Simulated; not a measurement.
# Cu4S6Sn2Se, a composed functional: a self-consistent calculation at fixed positions

Program: an electronic-structure code (development build), plane waves with its own PAW datasets. The cell is a crystal's, with a point defect. It was generated, and needn't be a real material.

## Input

Lengths are in Å, energies in eV and positions fractional. Keys for the starting density, mixing and convergence are left out.

```yaml
crystal:
  lattice:
    - [6.852154, -0.057146, -0.031044]
    - [3.475625, -5.92364, -0.023121]
    - [2.308333, -0.027289, -6.416664]
  atoms:
    - { symbol: Cu, position: [0.229428, 0.475599, 0.551719] }
    - { symbol: Cu, position: [0.69773, 0.53218, 0.99448] }
    - { symbol: Cu, position: [0.459913, 0.179213, 0.993705] }
    - { symbol: Cu, position: [0.564439, 0.814287, 0.520192] }
    - { symbol: S, position: [0.773009, 0.154959, 0.894156] }
    - { symbol: S, position: [0.919717, 0.859393, 0.403576] }
    - { symbol: S, position: [0.592557, 0.540584, 0.380018] }
    - { symbol: S, position: [0.134197, 0.466133, 0.846931] }
    - { symbol: S, position: [0.471062, 0.815265, 0.855198] }
    - { symbol: S, position: [0.307464, 0.162328, 0.355501] }
    - { symbol: Sn, position: [0.103198, 0.819007, 0.00776] }
    - { symbol: Sn, position: [0.898808, 0.178034, 0.505258] }
    - { symbol: Se, position: [0.911327, 0.768208, 0.83429] }
kpoints:
  mp_grid: { grid: [3, 3, 3], shift: [0.5, 0.5, 0.5] }
magnetization:
  spin_polarized: false
scf:
  occupations: { method: fermi_dirac }
  lower_state_search: "off"
hamiltonian:
  pseudopotentials: { kind: paw }
  xc: { exchange: r2scan, correlation: pbe }
basis:
  ecutwfc: 500
```

## Result

- Free energy: -49507.3872 eV per cell, -3808.2606 eV per atom (its zero depends on the PAW datasets)
- Energy extrapolated to zero smearing: -49507.3350 eV per cell
- Valence electrons: 156
- k-points at the start of the run: 14
- Spin: not polarised

Electrons near each atom are the smooth valence density's integral over a sphere (radii in Å: Cu 1.40, S 1.32, Sn 1.40, Se 1.40). The spheres may overlap, only waves up to 11 Å⁻¹ are summed, and the values aren't ionic charges.

| Atom | Electrons |
|---|---|
| Cu 1 | 18.95 |
| Cu 2 | 18.65 |
| Cu 3 | 18.85 |
| Cu 4 | 18.81 |
| S 5 | 5.91 |
| S 6 | 5.45 |
| S 7 | 5.42 |
| S 8 | 6.52 |
| S 9 | 5.68 |
| S 10 | 5.35 |
| Sn 11 | 12.56 |
| Sn 12 | 12.22 |
| Se 13 | 16.23 |

Long-wave Fourier components of the smooth valence density, as its integral over the cell times exp(-iG·r), in electrons:

| h k l | d, Å | Re | Im |
|---|---|---|---|
| 0 0 1 | 6.406 | 7.36 | 22.4 |
| 0 1 0 | 5.894 | -7.63 | 15.6 |
| 1 1 0 | 5.685 | -13.4 | 14.0 |
| 1 0 0 | 5.614 | -8.33 | 9.77 |
| 1 1 1 | 5.089 | -8.99 | -0.30 |
| 1 0 1 | 5.029 | -5.02 | 20.6 |
| 0 1 1 | 4.343 | -10.9 | -5.59 |
| 0 1 -1 | 4.332 | 12.0 | 3.39 |
| 1 1 -1 | 3.727 | 17.9 | 15.1 |
| 1 0 -1 | 3.710 | -0.83 | 4.19 |
| 2 1 1 | 3.377 | -15.2 | -14.9 |
| 1 2 0 | 3.376 | 10.1 | 0.17 |
| 1 -1 0 | 3.332 | 11.1 | -3.85 |
| 1 1 2 | 3.244 | -4.11 | -6.86 |

This state isn't known to be the ground state.
